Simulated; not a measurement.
# Ni2Ca2S2I2, r2SCAN: a self-consistent calculation at fixed positions

Program: an electronic-structure code (development build), plane waves with its own PAW datasets. The cell is a known structure type with other elements put in, then strained and with its atoms displaced. It was generated, and needn't be a real material.

## Input

Lengths are in Å, energies in eV and positions fractional. Keys for the starting density, mixing and convergence are left out.

```yaml
crystal:
  lattice:
    - [2.082253, 3.685878, -0.063769]
    - [-2.317546, 3.821724, -0.140057]
    - [0.23076, -0.355963, 13.382828]
  atoms:
    - { symbol: Ni, position: [0.04176, 0.05955, 0.440972] }
    - { symbol: Ni, position: [0.895849, 0.018873, 0.94552] }
    - { symbol: Ca, position: [0.300621, 0.358588, 0.720655] }
    - { symbol: Ca, position: [0.670257, 0.607649, 0.203192] }
    - { symbol: S, position: [0.649209, 0.734422, 0.516415] }
    - { symbol: S, position: [0.343549, 0.304361, 0.031421] }
    - { symbol: I, position: [0.991233, 0.038841, 0.283795] }
    - { symbol: I, position: [0.992092, 0.967197, 0.779232] }
kpoints:
  mp_grid: { grid: [5, 5, 2], shift: [0.5, 0.5, 0.5] }
magnetization:
  spin_polarized: false
scf:
  occupations: { method: fermi_dirac }
  lower_state_search: "off"
hamiltonian:
  pseudopotentials: { kind: paw }
  xc: r2scan
basis:
  ecutwfc: 500
```

## Result

- Free energy: -32201.6088 eV per cell, -4025.2011 eV per atom (its zero depends on the PAW datasets)
- Energy extrapolated to zero smearing: -32201.4467 eV per cell
- Valence electrons: 102
- k-points at the start of the run: 25
- Spin: not polarised

Electrons near each atom are the smooth valence density's integral over a sphere (radii in Å: Ni 1.38, Ca 1.40, S 1.32, I 1.40). The spheres may overlap, only waves up to 11 Å⁻¹ are summed, and the values aren't ionic charges.

| Atom | Electrons |
|---|---|
| Ni 1 | 17.62 |
| Ni 2 | 17.47 |
| Ca 3 | 8.72 |
| Ca 4 | 8.59 |
| S 5 | 5.10 |
| S 6 | 5.16 |
| I 7 | 15.62 |
| I 8 | 15.53 |

Long-wave Fourier components of the smooth valence density, as its integral over the cell times exp(-iG·r), in electrons:

| h k l | d, Å | Re | Im |
|---|---|---|---|
| 0 0 1 | 13.363 | 0.65 | -0.70 |
| 0 0 2 | 6.681 | -7.11 | 22.9 |
| 0 0 3 | 4.454 | -0.19 | -3.89 |
| 0 1 0 | 3.893 | 41.7 | -8.54 |
| 0 1 -1 | 3.795 | -2.08 | -1.60 |
| 1 1 0 | 3.745 | 38.5 | -0.87 |
| 1 0 0 | 3.692 | 40.4 | 5.84 |
| 0 1 1 | 3.683 | 0.33 | 0.84 |
| 1 1 -1 | 3.655 | 22.9 | 20.9 |
| 1 0 1 | 3.559 | 3.11 | 9.10 |
| 1 1 1 | 3.558 | -19.8 | 15.9 |
| 1 0 -1 | 3.557 | -8.98 | 9.18 |
| 0 1 -2 | 3.448 | 2.05 | -34.5 |
| 1 1 -2 | 3.342 | -2.07 | -27.6 |

This state isn't known to be the ground state.
